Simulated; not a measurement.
# Ba6N4Ge4, r2SCAN: a self-consistent calculation at fixed positions

Program: an electronic-structure code (development build), plane waves with its own PAW datasets. The cell is strained, with displaced atoms. It was generated, and needn't be a real material.

## Input

Lengths are in Å, energies in eV and positions fractional. Keys for the starting density, mixing and convergence are left out.

```yaml
crystal:
  lattice:
    - [9.399871, 0.028758, -0.071483]
    - [0.012097, 3.873643, 0.039211]
    - [-4.025934, 0.077908, 9.104591]
  atoms:
    - { symbol: Ba, position: [0.030255, 0.261689, 0.171511] }
    - { symbol: Ba, position: [0.970957, 0.746107, 0.82811] }
    - { symbol: "N", position: [0.06757, 0.245851, 0.675892] }
    - { symbol: "N", position: [0.929662, 0.74832, 0.32313] }
    - { symbol: "N", position: [0.180336, 0.263078, 0.99747] }
    - { symbol: "N", position: [0.817689, 0.756445, 0.99791] }
    - { symbol: Ge, position: [0.245846, 0.250787, 0.848866] }
    - { symbol: Ge, position: [0.751146, 0.750966, 0.14925] }
    - { symbol: Ge, position: [0.416176, 0.262148, 0.444747] }
    - { symbol: Ge, position: [0.579442, 0.74531, 0.555395] }
    - { symbol: Ba, position: [0.616343, 0.247136, 0.856362] }
    - { symbol: Ba, position: [0.388517, 0.745555, 0.140172] }
    - { symbol: Ba, position: [0.813999, 0.262821, 0.441906] }
    - { symbol: Ba, position: [0.189488, 0.755167, 0.562305] }
kpoints:
  mp_grid: { grid: [2, 5, 2], shift: [0.5, 0.0, 0.0] }
magnetization:
  spin_polarized: false
scf:
  occupations: { method: fermi_dirac, width: 0.016 }
  lower_state_search: "off"
hamiltonian:
  pseudopotentials: { kind: paw }
  xc: r2scan
basis:
  ecutwfc: 500
```

## Result

- Free energy: -54547.5377 eV per cell, -3896.2527 eV per atom (its zero depends on the PAW datasets)
- Energy extrapolated to zero smearing: -54547.5332 eV per cell
- Valence electrons: 136
- k-points at the start of the run: 10
- Spin: not polarised

Electrons near each atom are the smooth valence density's integral over a sphere (radii in Å: Ba 1.40, N 1.02, Ge 1.40). The spheres may overlap, only waves up to 11 Å⁻¹ are summed, and the values aren't ionic charges.

| Atom | Electrons |
|---|---|
| Ba 1 | 7.49 |
| Ba 2 | 7.51 |
| N 3 | 4.89 |
| N 4 | 4.87 |
| N 5 | 4.92 |
| N 6 | 4.90 |
| Ge 7 | 13.76 |
| Ge 8 | 13.68 |
| Ge 9 | 13.06 |
| Ge 10 | 13.06 |
| Ba 11 | 7.42 |
| Ba 12 | 7.42 |
| Ba 13 | 7.47 |
| Ba 14 | 7.46 |

Long-wave Fourier components of the smooth valence density, as the integral over the cell of the density times exp(-iG·r), in electrons:

| h k l | d, Å | Re | Im |
|---|---|---|---|
| 0 0 1 | 9.072 | -1.15 | 0.58 |
| 1 0 0 | 8.567 | 0.62 | -0.14 |
| 1 0 -1 | 8.115 | 0.92 | 0.13 |
| 1 0 1 | 5.244 | 30.1 | 0.64 |
| 1 0 -2 | 4.936 | -27.8 | -0.55 |
| 2 0 -1 | 4.690 | -41.5 | -0.60 |
| 0 0 2 | 4.536 | 14.0 | -0.16 |
| 2 0 0 | 4.284 | -6.74 | -0.03 |
| 2 0 -2 | 4.057 | 11.0 | 1.34 |
| 0 1 0 | 3.873 | -2.07 | 0.06 |
| 0 1 1 | 3.588 | 13.3 | 0.98 |
| 1 1 0 | 3.548 | -29.2 | -0.12 |
| 0 1 -1 | 3.536 | -11.6 | -0.53 |
| 1 -1 0 | 3.511 | 30.1 | 1.06 |

This state isn't known to be the ground state.
